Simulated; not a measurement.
# Pr2Ni2Si4, PBE +U: a self-consistent calculation at fixed positions

Program: an electronic-structure code (development build), plane waves with its own PAW datasets. The cell is a known structure type with other elements put in, at an estimated volume. It was generated, and needn't be a real material.

## Input

Lengths are in Å, energies in eV and positions fractional. Keys for the starting density, mixing and convergence are left out.

```yaml
crystal:
  lattice:
    - [4.12871421, 0.0, 0.0]
    - [2.0643571, -8.57339658, 0.0]
    - [0.0, 0.0, -4.04116908]
  atoms:
    - { symbol: Pr, position: [0.1039, 0.7922, 0.75], spin: 2.0 }
    - { symbol: Pr, position: [0.8961, 0.2078, 0.25], spin: -2.0 }
    - { symbol: Ni, position: [0.7507, 0.4986, 0.75], spin: 2.0 }
    - { symbol: Ni, position: [0.2493, 0.5014, 0.25], spin: -2.0 }
    - { symbol: Si, position: [0.4642, 0.0716, 0.75] }
    - { symbol: Si, position: [0.5358, 0.9284, 0.25] }
    - { symbol: Si, position: [0.32, 0.36, 0.75] }
    - { symbol: Si, position: [0.68, 0.64, 0.25] }
kpoints:
  mp_grid: { grid: [5, 2, 5], shift: [0.5, 0.0, 0.0] }
magnetization:
  spin_polarized: true
scf:
  occupations: { method: fermi_dirac }
hamiltonian:
  pseudopotentials: { kind: paw }
  xc: pbe
  hubbard:
    projectors: all-electron-ortho-atomic
    sites:
      - { species: Ni, l: d, u_eff: 3.46 }
      - { species: Pr, l: f, u_eff: 3.68 }
basis:
  ecutwfc: 420
```

## Result

- Free energy: -28093.4625 eV per cell, -3511.6828 eV per atom (its zero depends on the PAW datasets)
- Energy extrapolated to zero smearing: -28093.3980 eV per cell
- Valence electrons: 78
- k-points at the start of the run: 26 (the crystal's symmetry wasn't imposed)
- Spin: collinear
- Total spin moment of the cell: about 0.0 μB

Electrons near each atom are the smooth valence density's integral over a sphere (radii in Å: Pr 1.40, Ni 1.38, Si 1.40). The spheres may overlap, only waves up to 11 Å⁻¹ are summed, and the values aren't ionic charges. The spin moments are the program's own, from other spheres that don't overlap.

| Atom | Electrons | Spin moment, μB |
|---|---|---|
| Pr 1 | 10.44 | 2.00 |
| Pr 2 | 10.44 | -2.00 |
| Ni 3 | 17.86 | 0.01 |
| Ni 4 | 17.86 | -0.01 |
| Si 5 | 3.56 | 0.00 |
| Si 6 | 3.56 | 0.00 |
| Si 7 | 3.52 | 0.01 |
| Si 8 | 3.52 | -0.01 |

Long-wave Fourier components of the smooth valence density, as its integral over the cell times exp(-iG·r), in electrons:

| h k l | d, Å | Re | Im |
|---|---|---|---|
| 0 1 0 | 8.573 | -26.9 | 0.00 |
| 0 2 0 | 4.287 | 18.8 | 0.00 |
| 1 0 0 | 4.014 | 7.04 | 0.00 |
| 1 1 0 | 4.014 | 7.03 | 0.00 |
| 0 1 1 | 3.655 | -9.36 | 0.00 |
| 0 1 -1 | 3.655 | 9.36 | 0.00 |
| 1 -1 0 | 3.347 | -4.68 | 0.00 |
| 1 2 0 | 3.347 | -4.68 | 0.00 |
| 0 2 1 | 2.941 | -6.28 | 0.00 |
| 0 2 -1 | 2.941 | 6.28 | 0.00 |
| 0 3 0 | 2.858 | -31.9 | 0.00 |
| 1 0 1 | 2.848 | -18.4 | 0.02 |
| 1 0 -1 | 2.848 | 18.4 | 0.02 |
| 1 1 1 | 2.848 | 18.5 | 0.02 |

This state isn't known to be the ground state. An open f shell has many self-consistent states, and a run often ends in a higher one.
